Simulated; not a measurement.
# Ga2Pt, r2SCAN: a self-consistent calculation at fixed positions

Program: an electronic-structure code (development build), plane waves with its own PAW datasets. The cell is a known structure type with other elements put in, at an estimated volume. It was generated, and needn't be a real material.

## Input

Lengths are in Å, energies in eV and positions fractional. Keys for the starting density, mixing and convergence are left out.

```yaml
crystal:
  lattice:
    - [0.0, 2.983192, 2.983192]
    - [2.983192, 0.0, 2.983192]
    - [2.983192, 2.983192, 0.0]
  atoms:
    - { symbol: Ga, position: [0.25, 0.25, 0.25] }
    - { symbol: Ga, position: [0.75, 0.75, 0.75] }
    - { symbol: Pt, position: [0.0, 0.0, 0.0] }
kpoints:
  mp_grid: { grid: [5, 5, 5], shift: [0.0, 0.0, 0.0] }
magnetization:
  spin_polarized: false
scf:
  occupations: { method: fermi_dirac }
  lower_state_search: "off"
hamiltonian:
  pseudopotentials: { kind: paw }
  xc: r2scan
basis:
  ecutwfc: 500
```

## Result

- Free energy: -20119.2068 eV per cell, -6706.4023 eV per atom (its zero depends on the PAW datasets)
- Energy extrapolated to zero smearing: -20119.1805 eV per cell
- Valence electrons: 44
- k-points at the start of the run: 10
- Spin: not polarised

Electrons near each atom are the smooth valence density's integral over a sphere (radii in Å: Ga 1.40, Pt 1.40). The spheres may overlap, only waves up to 11 Å⁻¹ are summed, and the values aren't ionic charges.

| Atom | Electrons |
|---|---|
| Ga 1 | 12.18 |
| Ga 2 | 12.18 |
| Pt 3 | 17.35 |

Long-wave Fourier components of the smooth valence density, as its integral over the cell times exp(-iG·r), in electrons:

| h k l | d, Å | Re | Im |
|---|---|---|---|
| 0 0 1 | 3.445 | 12.2 | 0.00 |
| 0 1 0 | 3.445 | 12.2 | 0.00 |
| 1 0 0 | 3.445 | 12.2 | 0.00 |
| 1 1 1 | 3.445 | 12.2 | 0.00 |
| 0 1 1 | 2.983 | -7.22 | 0.00 |
| 1 0 1 | 2.983 | -7.22 | 0.00 |
| 1 1 0 | 2.983 | -7.22 | 0.00 |
| 0 1 -1 | 2.109 | 21.4 | 0.00 |
| 1 0 -1 | 2.109 | 21.4 | 0.00 |
| 1 1 2 | 2.109 | 21.4 | 0.00 |
| 1 2 1 | 2.109 | 21.4 | 0.00 |
| 1 -1 0 | 2.109 | 21.4 | 0.00 |
| 2 1 1 | 2.109 | 21.4 | 0.00 |
| 0 1 2 | 1.799 | 5.12 | 0.00 |

This state isn't known to be the ground state.
